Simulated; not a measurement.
# Ag4Ho2, PBE: a self-consistent calculation at fixed positions

Program: an electronic-structure code (development build), plane waves with its own PAW datasets. The cell is strained, with displaced atoms. It was generated, and needn't be a real material.

## Input

Lengths are in Å, energies in eV and positions fractional. Keys for the starting density, mixing and convergence are left out.

```yaml
crystal:
  lattice:
    - [0.158403, 7.452327, 0.055147]
    - [3.776467, 0.079201, -0.017658]
    - [1.949867, 1.868278, -4.500574]
  atoms:
    - { symbol: Ag, position: [0.173763, 0.323918, 0.301924] }
    - { symbol: Ag, position: [0.67342, 0.331906, 0.36442] }
    - { symbol: Ag, position: [0.331953, 0.659689, 0.659063] }
    - { symbol: Ag, position: [0.833691, 0.666181, 0.649579] }
    - { symbol: Ho, position: [0.002454, 0.014345, 0.98702] }
    - { symbol: Ho, position: [0.503595, 0.965642, 0.01544] }
kpoints:
  mp_grid: { grid: [3, 5, 4], shift: [0.0, 0.5, 0.5] }
magnetization:
  spin_polarized: false
scf:
  occupations: { method: fermi_dirac }
  lower_state_search: "off"
hamiltonian:
  pseudopotentials: { kind: paw }
  xc: pbe
basis:
  ecutwfc: 420
```

## Result

- Free energy: -52997.5767 eV per cell, -8832.9294 eV per atom (its zero depends on the PAW datasets)
- Energy extrapolated to zero smearing: -52996.8570 eV per cell
- Valence electrons: 118
- k-points at the start of the run: 30
- Spin: not polarised

Electrons near each atom are the smooth valence density's integral over a sphere (radii in Å: Ag 1.40, Ho 1.40). The spheres may overlap, only waves up to 11 Å⁻¹ are summed, and the values aren't ionic charges.

| Atom | Electrons |
|---|---|
| Ag 1 | 18.13 |
| Ag 2 | 18.12 |
| Ag 3 | 18.12 |
| Ag 4 | 18.12 |
| Ho 5 | 18.99 |
| Ho 6 | 18.99 |

Long-wave Fourier components of the smooth valence density, as its integral over the cell times exp(-iG·r), in electrons:

| h k l | d, Å | Re | Im |
|---|---|---|---|
| 1 0 0 | 6.920 | 0.13 | 0.02 |
| 1 0 1 | 4.641 | -0.11 | -3.76 |
| 0 0 1 | 4.505 | 0.40 | -1.06 |
| 0 1 1 | 3.493 | 3.81 | -0.73 |
| 0 1 0 | 3.468 | 1.74 | 1.06 |
| 2 0 0 | 3.460 | -0.33 | 0.08 |
| 2 0 1 | 3.423 | 6.08 | -1.79 |
| 1 1 1 | 3.366 | -5.01 | 1.32 |
| 1 0 -1 | 3.264 | 3.56 | -5.69 |
| 1 -1 0 | 3.247 | 1.29 | 4.22 |
| 1 1 0 | 2.973 | 0.15 | -3.97 |
| 1 -1 -1 | 2.918 | 0.60 | 7.59 |
| 2 1 1 | 2.708 | 71.0 | 1.75 |
| 2 -1 0 | 2.596 | 68.6 | -5.51 |

This state isn't known to be the ground state.
